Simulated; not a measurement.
# CdHo, PBE: a self-consistent calculation at fixed positions

Program: an electronic-structure code (development build), plane waves with its own PAW datasets. The cell is a known structure type with other elements put in, at an estimated volume. It was generated, and needn't be a real material.

## Input

Lengths are in Å, energies in eV and positions fractional. Keys for the starting density, mixing and convergence are left out.

```yaml
crystal:
  lattice:
    - [3.775634, 0.0, 0.0]
    - [0.0, 3.775634, 0.0]
    - [0.0, 0.0, 3.775634]
  atoms:
    - { symbol: Cd, position: [0.0, 0.0, 0.0] }
    - { symbol: Ho, position: [0.5, 0.5, 0.5] }
kpoints:
  mp_grid: { grid: [5, 5, 5], shift: [0.5, 0.5, 0.5] }
magnetization:
  spin_polarized: false
scf:
  occupations: { method: fermi_dirac }
  lower_state_search: "off"
hamiltonian:
  pseudopotentials: { kind: paw }
  xc: pbe
basis:
  ecutwfc: 420
```

## Result

- Free energy: -19572.2569 eV per cell, -9786.1285 eV per atom (its zero depends on the PAW datasets)
- Energy extrapolated to zero smearing: -19571.9094 eV per cell
- Valence electrons: 41
- k-points at the start of the run: 10
- Spin: not polarised

Electrons near each atom are the smooth valence density's integral over a sphere (radii in Å: Cd 1.40, Ho 1.40). The spheres may overlap, only waves up to 11 Å⁻¹ are summed, and the values aren't ionic charges.

| Atom | Electrons |
|---|---|
| Cd 1 | 18.81 |
| Ho 2 | 18.92 |

Long-wave Fourier components of the smooth valence density, as its integral over the cell times exp(-iG·r), in electrons:

| h k l | d, Å | Re | Im |
|---|---|---|---|
| 0 0 1 | 3.776 | -0.12 | 0.00 |
| 0 1 0 | 3.776 | -0.12 | 0.00 |
| 1 0 0 | 3.776 | -0.12 | 0.00 |
| 0 1 1 | 2.670 | 24.8 | 0.00 |
| 0 1 -1 | 2.670 | 24.8 | 0.00 |
| 1 0 1 | 2.670 | 24.8 | 0.00 |
| 1 0 -1 | 2.670 | 24.8 | 0.00 |
| 1 1 0 | 2.670 | 24.8 | 0.00 |
| 1 -1 0 | 2.670 | 24.8 | 0.00 |
| 1 1 1 | 2.180 | -0.36 | 0.00 |
| 1 1 -1 | 2.180 | -0.36 | 0.00 |
| 1 -1 1 | 2.180 | -0.36 | 0.00 |
| 1 -1 -1 | 2.180 | -0.36 | 0.00 |
| 0 0 2 | 1.888 | 17.3 | 0.00 |

This state isn't known to be the ground state.
